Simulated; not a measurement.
# O6La2Mo, a composed functional: a self-consistent calculation at fixed positions

Program: an electronic-structure code (development build), plane waves with its own PAW datasets. The cell is strained, with displaced atoms. It was generated, and needn't be a real material.

## Input

Lengths are in Å, energies in eV and positions fractional. Keys for the starting density, mixing and convergence are left out.

```yaml
crystal:
  lattice:
    - [-0.080443, 4.185097, -0.004157]
    - [4.199449, -0.080443, -0.015849]
    - [2.090491, 2.060455, -8.273859]
  atoms:
    - { symbol: O, position: [0.332183, 0.312106, 0.879643] }
    - { symbol: O, position: [0.690284, 0.1944, 0.110039] }
    - { symbol: O, position: [0.796103, 0.833401, 0.876155] }
    - { symbol: O, position: [0.187258, 0.699285, 0.114278] }
    - { symbol: O, position: [0.737389, 0.241104, 0.502567] }
    - { symbol: O, position: [0.258168, 0.7375, 0.505515] }
    - { symbol: La, position: [0.155399, 0.162111, 0.655727] }
    - { symbol: La, position: [0.821763, 0.836656, 0.351136] }
    - { symbol: Mo, position: [0.478891, 0.499226, 0.004934] }
kpoints:
  mp_grid: { grid: [5, 5, 2], shift: [0.0, 0.0, 0.0] }
magnetization:
  spin_polarized: false
scf:
  occupations: { method: fermi_dirac }
  lower_state_search: "off"
hamiltonian:
  pseudopotentials: { kind: paw }
  xc: { exchange: { rpbe: 0.58, slater: 0.42 }, correlation: pbe }
basis:
  ecutwfc: 420
```

## Result

- Free energy: -20573.6734 eV per cell, -2285.9637 eV per atom (its zero depends on the PAW datasets)
- Energy extrapolated to zero smearing: -20573.6734 eV per cell
- Valence electrons: 72
- k-points at the start of the run: 26
- Spin: not polarised

Electrons near each atom are the smooth valence density's integral over a sphere (radii in Å: O 0.95, La 1.40, Mo 1.40). The spheres may overlap, only waves up to 11 Å⁻¹ are summed, and the values aren't ionic charges.

| Atom | Electrons |
|---|---|
| O 1 | 5.79 |
| O 2 | 5.70 |
| O 3 | 5.69 |
| O 4 | 5.75 |
| O 5 | 5.64 |
| O 6 | 5.64 |
| La 7 | 8.29 |
| La 8 | 8.23 |
| Mo 9 | 14.51 |

Long-wave Fourier components of the smooth valence density, as its integral over the cell times exp(-iG·r), in electrons:

| h k l | d, Å | Re | Im |
|---|---|---|---|
| 0 0 1 | 8.264 | 7.34 | 0.71 |
| 0 0 2 | 4.132 | 18.4 | -0.82 |
| 0 1 1 | 4.075 | -3.90 | 0.29 |
| 0 1 0 | 4.061 | -2.57 | -0.27 |
| 1 0 1 | 4.057 | -4.87 | -1.10 |
| 1 0 0 | 4.053 | -5.10 | -0.29 |
| 0 1 2 | 3.351 | -17.2 | 0.85 |
| 1 0 2 | 3.335 | -19.1 | -1.85 |
| 1 0 -1 | 3.328 | -17.3 | -1.08 |
| 0 1 -1 | 3.326 | -17.3 | -1.20 |
| 1 -1 0 | 3.021 | 6.36 | 2.03 |
| 1 1 1 | 2.907 | 6.05 | 1.63 |
| 1 -1 -1 | 2.841 | 11.6 | -11.2 |
| 1 -1 1 | 2.834 | 10.6 | 11.4 |

This state isn't known to be the ground state.
